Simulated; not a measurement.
# AuBr4Tl2, PBE: a self-consistent calculation at fixed positions

Program: an electronic-structure code (development build), plane waves with its own PAW datasets. The cell is a known structure type with other elements put in, then strained and with its atoms displaced. It was generated, and needn't be a real material.

## Input

Lengths are in Å, energies in eV and positions fractional. Keys for the starting density, mixing and convergence are left out.

```yaml
crystal:
  lattice:
    - [7.507843, 0.004052, -0.004885]
    - [0.004052, 7.485018, 0.009285]
    - [-0.00292, 0.00555, 4.482408]
  atoms:
    - { symbol: Au, position: [0.960906, 0.996369, 0.015671] }
    - { symbol: Br, position: [0.197053, 0.191762, 0.002268] }
    - { symbol: Br, position: [0.797126, 0.235345, 0.972706] }
    - { symbol: Br, position: [0.768669, 0.735717, 0.974168] }
    - { symbol: Br, position: [0.278969, 0.771398, 0.963205] }
    - { symbol: Tl, position: [0.962929, 0.510265, 0.515281] }
    - { symbol: Tl, position: [0.488388, 0.058651, 0.529597] }
kpoints:
  mp_grid: { grid: [3, 3, 4], shift: [0.5, 0.5, 0.5] }
magnetization:
  spin_polarized: false
scf:
  occupations: { method: fermi_dirac }
  lower_state_search: "off"
hamiltonian:
  pseudopotentials: { kind: paw }
  xc: pbe
basis:
  ecutwfc: 420
```

## Result

- Free energy: -47172.1637 eV per cell, -6738.8805 eV per atom (its zero depends on the PAW datasets)
- Energy extrapolated to zero smearing: -47172.1145 eV per cell
- Valence electrons: 73
- k-points at the start of the run: 18
- Spin: not polarised

Electrons near each atom are the smooth valence density's integral over a sphere (radii in Å: Au 1.40, Br 1.40, Tl 1.40). The spheres may overlap, only waves up to 11 Å⁻¹ are summed, and the values aren't ionic charges.

| Atom | Electrons |
|---|---|
| Au 1 | 18.19 |
| Br 2 | 6.25 |
| Br 3 | 6.43 |
| Br 4 | 6.13 |
| Br 5 | 5.99 |
| Tl 6 | 11.14 |
| Tl 7 | 11.11 |

Long-wave Fourier components of the smooth valence density, as its integral over the cell times exp(-iG·r), in electrons:

| h k l | d, Å | Re | Im |
|---|---|---|---|
| 1 0 0 | 7.508 | 19.9 | 6.03 |
| 0 1 0 | 7.485 | 19.6 | -2.51 |
| 1 1 0 | 5.304 | -3.57 | -0.48 |
| 1 -1 0 | 5.298 | -3.31 | -2.78 |
| 0 0 1 | 4.482 | 15.0 | 3.74 |
| 1 0 -1 | 3.851 | 15.9 | 4.03 |
| 0 1 1 | 3.850 | 16.0 | 2.40 |
| 1 0 1 | 3.846 | 15.5 | 0.05 |
| 0 1 -1 | 3.841 | 16.9 | 3.53 |
| 2 0 0 | 3.754 | 13.9 | 13.6 |
| 0 2 0 | 3.743 | 13.6 | -9.18 |
| 1 -1 -1 | 3.426 | 26.2 | 13.2 |
| 1 1 1 | 3.425 | 28.2 | -3.95 |
| 1 1 -1 | 3.422 | 27.5 | 1.04 |

This state isn't known to be the ground state.
